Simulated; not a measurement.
# SO2, r2SCAN: a self-consistent calculation at fixed positions

Program: an electronic-structure code (development build), plane waves with its own PAW datasets. The cell is a known structure type with other elements put in, then strained and with its atoms displaced. It was generated, and needn't be a real material.

## Input

Lengths are in Å, energies in eV and positions fractional. Keys for the starting density, mixing and convergence are left out.

```yaml
crystal:
  lattice:
    - [0.012599, 2.538928, 2.572576]
    - [2.568716, 0.013119, 2.572056]
    - [2.576521, 2.546215, 0.005313]
  atoms:
    - { symbol: S, position: [0.055678, 0.954354, 0.993492] }
    - { symbol: O, position: [0.246916, 0.25731, 0.255454] }
    - { symbol: O, position: [0.707923, 0.770459, 0.756152] }
kpoints:
  mp_grid: { grid: [6, 6, 6], shift: [0.5, 0.5, 0.0] }
magnetization:
  spin_polarized: false
scf:
  occupations: { method: gaussian, width: 0.2969 }
  lower_state_search: "off"
hamiltonian:
  pseudopotentials: { kind: paw }
  xc: r2scan
basis:
  ecutwfc: 500
```

## Result

- Free energy: -2035.7716 eV per cell, -678.5905 eV per atom (its zero depends on the PAW datasets)
- Energy extrapolated to zero smearing: -2035.7681 eV per cell
- Valence electrons: 18
- k-points at the start of the run: 108
- Spin: not polarised

Electrons near each atom are the smooth valence density's integral over a sphere (radii in Å: S 1.32, O 0.95). The spheres may overlap, only waves up to 11 Å⁻¹ are summed, and the values aren't ionic charges.

| Atom | Electrons |
|---|---|
| S 1 | 4.90 |
| O 2 | 5.46 |
| O 3 | 5.50 |

Long-wave Fourier components of the smooth valence density, as its integral over the cell times exp(-iG·r), in electrons:

| h k l | d, Å | Re | Im |
|---|---|---|---|
| 1 1 1 | 2.965 | 2.93 | -0.04 |
| 0 0 1 | 2.957 | 2.26 | 0.07 |
| 1 0 0 | 2.945 | 1.05 | -0.77 |
| 0 1 0 | 2.944 | 2.49 | 0.50 |
| 1 1 0 | 2.570 | -6.11 | -0.53 |
| 0 1 1 | 2.566 | -6.17 | 1.48 |
| 1 0 1 | 2.536 | -6.09 | -1.29 |
| 1 2 1 | 1.817 | 5.54 | -0.23 |
| 1 0 -1 | 1.814 | 5.44 | 0.74 |
| 1 1 2 | 1.811 | 5.52 | -0.09 |
| 2 1 1 | 1.807 | 5.33 | 0.65 |
| 0 1 -1 | 1.803 | 5.48 | -0.14 |
| 1 -1 0 | 1.797 | 5.20 | 0.88 |
| 1 2 2 | 1.550 | -0.07 | 0.04 |

This state isn't known to be the ground state.
